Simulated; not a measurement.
# Cu2Sc2O4, r2SCAN: a self-consistent calculation at fixed positions

Program: an electronic-structure code (development build), plane waves with its own PAW datasets. The cell matches entry 4000168 of the Crystallography Open Database, at 1.013 times its volume per atom.

## Input

Lengths are in Å, energies in eV and positions fractional. Keys for the starting density, mixing and convergence are left out.

```yaml
crystal:
  lattice:
    - [3.26133723, 0.0, 0.0]
    - [-1.63066861, 2.82440321, 0.0]
    - [0.0, 0.0, 11.48578854]
  atoms:
    - { symbol: Cu, position: [0.3333, 0.6667, 0.25] }
    - { symbol: Cu, position: [0.6666, 0.3333, 0.75] }
    - { symbol: Sc, position: [0.0, 0.0, 0.0] }
    - { symbol: Sc, position: [0.0, 0.0, 0.5] }
    - { symbol: O, position: [0.3333, 0.6667, 0.09] }
    - { symbol: O, position: [0.6666, 0.3333, 0.59] }
    - { symbol: O, position: [0.3333, 0.6667, 0.41] }
    - { symbol: O, position: [0.6667, 0.3334, 0.91] }
kpoints:
  mp_grid: { grid: [6, 6, 2], shift: [0.0, 0.0, 0.5] }
magnetization:
  spin_polarized: false
scf:
  occupations: { method: cold, width: 0.0202 }
hamiltonian:
  pseudopotentials: { kind: paw }
  xc: r2scan
basis:
  ecutwfc: 500
```

## Result

- Free energy: -19828.2866 eV per cell, -2478.5358 eV per atom (its zero depends on the PAW datasets)
- Energy extrapolated to zero smearing: -19828.2866 eV per cell
- Valence electrons: 84
- k-points at the start of the run: 36
- Spin: not polarised

Electrons near each atom are the smooth valence density's integral over a sphere (radii in Å: Cu 1.40, Sc 1.40, O 0.95). The spheres may overlap, only waves up to 11 Å⁻¹ are summed, and the values aren't ionic charges.

| Atom | Electrons |
|---|---|
| Cu 1 | 18.93 |
| Cu 2 | 18.93 |
| Sc 3 | 9.78 |
| Sc 4 | 9.79 |
| O 5 | 5.79 |
| O 6 | 5.79 |
| O 7 | 5.79 |
| O 8 | 5.79 |

Long-wave Fourier components of the smooth valence density, as its integral over the cell times exp(-iG·r), in electrons:

| h k l | d, Å | Re | Im |
|---|---|---|---|
| 0 0 2 | 5.743 | -7.28 | 0.00 |
| 0 0 4 | 2.871 | 29.6 | 0.00 |
| 0 1 0 | 2.824 | -11.0 | 0.00 |
| 1 0 0 | 2.824 | -11.0 | -0.01 |
| 1 -1 0 | 2.824 | -11.0 | -0.01 |
| 0 1 1 | 2.743 | 32.0 | 0.00 |
| 0 1 -1 | 2.743 | -32.0 | 0.00 |
| 1 0 1 | 2.743 | -32.0 | -0.01 |
| 1 0 -1 | 2.743 | 32.0 | 0.01 |
| 1 -1 1 | 2.743 | 32.0 | 0.01 |
| 1 -1 -1 | 2.743 | -32.0 | -0.01 |
| 0 1 2 | 2.534 | 20.7 | 0.00 |
| 0 1 -2 | 2.534 | 20.7 | 0.00 |
| 1 0 2 | 2.534 | 20.7 | 0.01 |

This state isn't known to be the ground state.
